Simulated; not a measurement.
# Te2Cu3O6Br2, r2SCAN: a self-consistent calculation at fixed positions

Program: an electronic-structure code (development build), plane waves with its own PAW datasets. The cell is strained, with displaced atoms. It was generated, and needn't be a real material.

## Input

Lengths are in Å, energies in eV and positions fractional. Keys for the starting density, mixing and convergence are left out.

```yaml
crystal:
  lattice:
    - [-8.233024, -0.065067, 0.022177]
    - [-1.435099, -3.097351, 4.371718]
    - [-1.385282, 3.194593, 4.455972]
  atoms:
    - { symbol: Te, position: [0.747777, 0.664641, 0.668334] }
    - { symbol: Te, position: [0.241361, 0.347667, 0.357768] }
    - { symbol: Cu, position: [0.652604, 0.083422, 0.078485] }
    - { symbol: Cu, position: [0.328248, 0.941523, 0.920911] }
    - { symbol: O, position: [0.655465, 0.39646, 0.726826] }
    - { symbol: O, position: [0.361661, 0.239402, 0.594778] }
    - { symbol: O, position: [0.368707, 0.609325, 0.243108] }
    - { symbol: O, position: [0.649392, 0.771614, 0.366545] }
    - { symbol: Cu, position: [0.515824, 0.500063, 0.50643] }
    - { symbol: O, position: [0.369797, 0.146906, 0.15088] }
    - { symbol: O, position: [0.628768, 0.852923, 0.869386] }
    - { symbol: Br, position: [0.854148, 0.221625, 0.208823] }
    - { symbol: Br, position: [0.142163, 0.797145, 0.759323] }
kpoints:
  mp_grid: { grid: [3, 4, 4], shift: [0.5, 0.0, 0.0] }
magnetization:
  spin_polarized: false
scf:
  occupations: { method: fermi_dirac }
  lower_state_search: "off"
hamiltonian:
  pseudopotentials: { kind: paw }
  xc: r2scan
basis:
  ecutwfc: 500
```

## Result

- Free energy: -42872.8410 eV per cell, -3297.9108 eV per atom (its zero depends on the PAW datasets)
- Energy extrapolated to zero smearing: -42872.7709 eV per cell
- Valence electrons: 139
- k-points at the start of the run: 26
- Spin: not polarised

Electrons near each atom are the smooth valence density's integral over a sphere (radii in Å: Te 1.40, Cu 1.40, O 0.95, Br 1.40). The spheres may overlap, only waves up to 11 Å⁻¹ are summed, and the values aren't ionic charges.

| Atom | Electrons |
|---|---|
| Te 1 | 15.34 |
| Te 2 | 15.35 |
| Cu 3 | 18.65 |
| Cu 4 | 18.46 |
| O 5 | 5.99 |
| O 6 | 5.96 |
| O 7 | 5.79 |
| O 8 | 5.79 |
| Cu 9 | 19.37 |
| O 10 | 5.74 |
| O 11 | 5.81 |
| Br 12 | 6.10 |
| Br 13 | 6.09 |

Long-wave Fourier components of the smooth valence density, as its integral over the cell times exp(-iG·r), in electrons:

| h k l | d, Å | Re | Im |
|---|---|---|---|
| 1 0 0 | 7.834 | -50.9 | 1.50 |
| 0 0 1 | 5.187 | -1.32 | 0.52 |
| 0 1 0 | 5.056 | 1.51 | -1.85 |
| 1 0 1 | 4.688 | -5.58 | 0.93 |
| 1 1 0 | 4.685 | -8.08 | -2.33 |
| 1 1 1 | 4.474 | 14.4 | 0.58 |
| 0 1 1 | 4.409 | 28.5 | -0.16 |
| 1 0 -1 | 4.035 | 9.72 | -1.22 |
| 2 0 0 | 3.917 | -28.0 | -5.79 |
| 1 -1 0 | 3.915 | 11.5 | -4.33 |
| 2 1 1 | 3.513 | -10.0 | -5.18 |
| 2 1 0 | 3.438 | -10.1 | 1.90 |
| 1 -1 -1 | 3.419 | -80.6 | -2.77 |
| 2 0 1 | 3.401 | -10.5 | 0.03 |

This state isn't known to be the ground state.
